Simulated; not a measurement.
# Cr2O6Pb2, r2SCAN +U: a self-consistent calculation at fixed positions

Program: an electronic-structure code (development build), plane waves with its own PAW datasets. The cell is a known structure type with other elements put in, at an estimated volume. It was generated, and needn't be a real material.

## Input

Lengths are in Å, energies in eV and positions fractional. Keys for the starting density, mixing and convergence are left out.

```yaml
crystal:
  lattice:
    - [3.87096784, 0.0, 0.0]
    - [0.0, 3.87096784, 0.0]
    - [0.0, 0.0, 7.74193568]
  atoms:
    - { symbol: Cr, position: [0.0, 0.0, 0.0], spin: 2.0 }
    - { symbol: Cr, position: [0.0, 0.0, 0.5], spin: 2.0 }
    - { symbol: O, position: [0.5, 0.0, 0.0] }
    - { symbol: O, position: [0.5, 0.0, 0.5] }
    - { symbol: O, position: [0.0, 0.5, 0.0] }
    - { symbol: O, position: [0.0, 0.5, 0.5] }
    - { symbol: O, position: [0.0, 0.0, 0.25] }
    - { symbol: O, position: [0.0, 0.0, 0.75] }
    - { symbol: Pb, position: [0.5, 0.5, 0.25] }
    - { symbol: Pb, position: [0.5, 0.5, 0.75] }
kpoints:
  mp_grid: { grid: [5, 5, 3], shift: [0.5, 0.5, 0.5] }
magnetization:
  spin_polarized: true
scf:
  occupations: { method: fermi_dirac }
hamiltonian:
  pseudopotentials: { kind: paw }
  xc: r2scan
  hubbard:
    projectors: all-electron-ortho-atomic
    sites: [{ species: Cr, l: d, u_eff: 5.44 }]
basis:
  ecutwfc: 500
```

## Result

- Free energy: -34012.7837 eV per cell, -3401.2784 eV per atom (its zero depends on the PAW datasets)
- Energy extrapolated to zero smearing: -34012.7104 eV per cell
- Valence electrons: 92
- k-points at the start of the run: 12
- Spin: collinear
- Total spin moment of the cell: about 4.1 μB

Electrons near each atom are the smooth valence density's integral over a sphere (radii in Å: Cr 1.40, O 0.95, Pb 1.40). The spheres may overlap, only waves up to 11 Å⁻¹ are summed, and the values aren't ionic charges. The spin moments are the program's own, from other spheres that don't overlap.

| Atom | Electrons | Spin moment, μB |
|---|---|---|
| Cr 1 | 14.37 | 2.32 |
| Cr 2 | 14.37 | 2.32 |
| O 3 | 5.72 | -0.23 |
| O 4 | 5.72 | -0.23 |
| O 5 | 5.72 | -0.23 |
| O 6 | 5.72 | -0.23 |
| O 7 | 5.72 | -0.22 |
| O 8 | 5.72 | -0.22 |
| Pb 9 | 11.73 | -0.07 |
| Pb 10 | 11.73 | -0.07 |

Long-wave Fourier components of the smooth valence density, as its integral over the cell times exp(-iG·r), in electrons:

| h k l | d, Å | Re | Im |
|---|---|---|---|
| 0 0 2 | 3.871 | 12.9 | 0.00 |
| 0 1 0 | 3.871 | 12.9 | 0.00 |
| 1 0 0 | 3.871 | 12.9 | 0.00 |
| 0 1 2 | 2.737 | 22.3 | 0.00 |
| 0 1 -2 | 2.737 | 22.3 | 0.00 |
| 1 0 2 | 2.737 | 22.3 | 0.00 |
| 1 0 -2 | 2.737 | 22.3 | 0.00 |
| 1 1 0 | 2.737 | 22.3 | 0.00 |
| 1 -1 0 | 2.737 | 22.3 | 0.00 |
| 1 1 2 | 2.235 | -16.6 | 0.00 |
| 1 1 -2 | 2.235 | -16.6 | 0.00 |
| 1 -1 2 | 2.235 | -16.6 | 0.00 |
| 1 -1 -2 | 2.235 | -16.6 | 0.00 |
| 0 0 4 | 1.935 | 38.2 | 0.00 |

This state isn't known to be the ground state.
